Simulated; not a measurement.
# BeO4H4, PBE: a self-consistent calculation at fixed positions

Program: an electronic-structure code (development build), plane waves with its own PAW datasets. The system is an isolated atom, molecule or cluster in a periodic box.

## Input

Lengths are in Å, energies in eV and positions fractional. Keys for the starting density, mixing and convergence are left out.

```yaml
crystal:
  lattice:
    - [11.323552, 0.0, 0.0]
    - [0.0, 11.323552, 0.0]
    - [0.0, 0.0, 11.323552]
  atoms:
    - { symbol: Be, position: [0.5, 0.5, 0.5] }
    - { symbol: O, position: [0.581288763, 0.581288763, 0.581288763] }
    - { symbol: H, position: [0.570466639, 0.570466639, 0.665646623] }
    - { symbol: O, position: [0.581288763, 0.418711237, 0.418711237] }
    - { symbol: H, position: [0.633919962, 0.366080038, 0.461260023] }
    - { symbol: O, position: [0.418711237, 0.581288763, 0.418711237] }
    - { symbol: H, position: [0.366080038, 0.633919962, 0.461260023] }
    - { symbol: O, position: [0.418711237, 0.418711237, 0.581288763] }
    - { symbol: H, position: [0.429533361, 0.429533361, 0.665646623] }
kpoints:
  mp_grid: { grid: [1, 1, 1], shift: [0.0, 0.0, 0.0] }
magnetization:
  spin_polarized: false
scf:
  occupations: { method: fermi_dirac, width: 0.0242 }
  lower_state_search: "off"
hamiltonian:
  pseudopotentials: { kind: paw }
  xc: pbe
basis:
  ecutwfc: 420
```

## Result

- Free energy: -2422.7602 eV per cell, -269.1956 eV per atom (its zero depends on the PAW datasets)
- Energy extrapolated to zero smearing: -2422.7517 eV per cell
- Valence electrons: 30
- k-points at the start of the run: 1
- Spin: not polarised

Electrons near each atom are the smooth valence density's integral over a sphere (radii in Å: Be 1.31, O 0.95, H 0.66). The spheres may overlap, only waves up to 11 Å⁻¹ are summed, and the values aren't ionic charges.

| Atom | Electrons |
|---|---|
| Be 1 | 5.07 |
| O 2 | 5.73 |
| H 3 | 1.05 |
| O 4 | 5.72 |
| H 5 | 1.04 |
| O 6 | 5.72 |
| H 7 | 1.04 |
| O 8 | 5.73 |
| H 9 | 1.05 |

Long-wave Fourier components of the smooth valence density, as its integral over the cell times exp(-iG·r), in electrons:

| h k l | d, Å | Re | Im |
|---|---|---|---|
| 0 0 1 | 11.324 | -25.2 | 0.90 |
| 0 1 0 | 11.324 | -25.3 | 0.00 |
| 1 0 0 | 11.324 | -25.3 | 0.00 |
| 0 1 1 | 8.007 | 21.3 | -0.86 |
| 0 1 -1 | 8.007 | 21.3 | 0.86 |
| 1 0 1 | 8.007 | 21.3 | -0.86 |
| 1 0 -1 | 8.007 | 21.3 | 0.86 |
| 1 1 0 | 8.007 | 21.9 | 0.00 |
| 1 -1 0 | 8.007 | 21.0 | 0.00 |
| 1 1 1 | 6.538 | -18.5 | -2.37 |
| 1 1 -1 | 6.538 | -18.5 | 2.37 |
| 1 -1 1 | 6.538 | -17.5 | 3.99 |
| 1 -1 -1 | 6.538 | -17.5 | -3.99 |
| 0 0 2 | 5.662 | 13.6 | -0.71 |

This state isn't known to be the ground state.
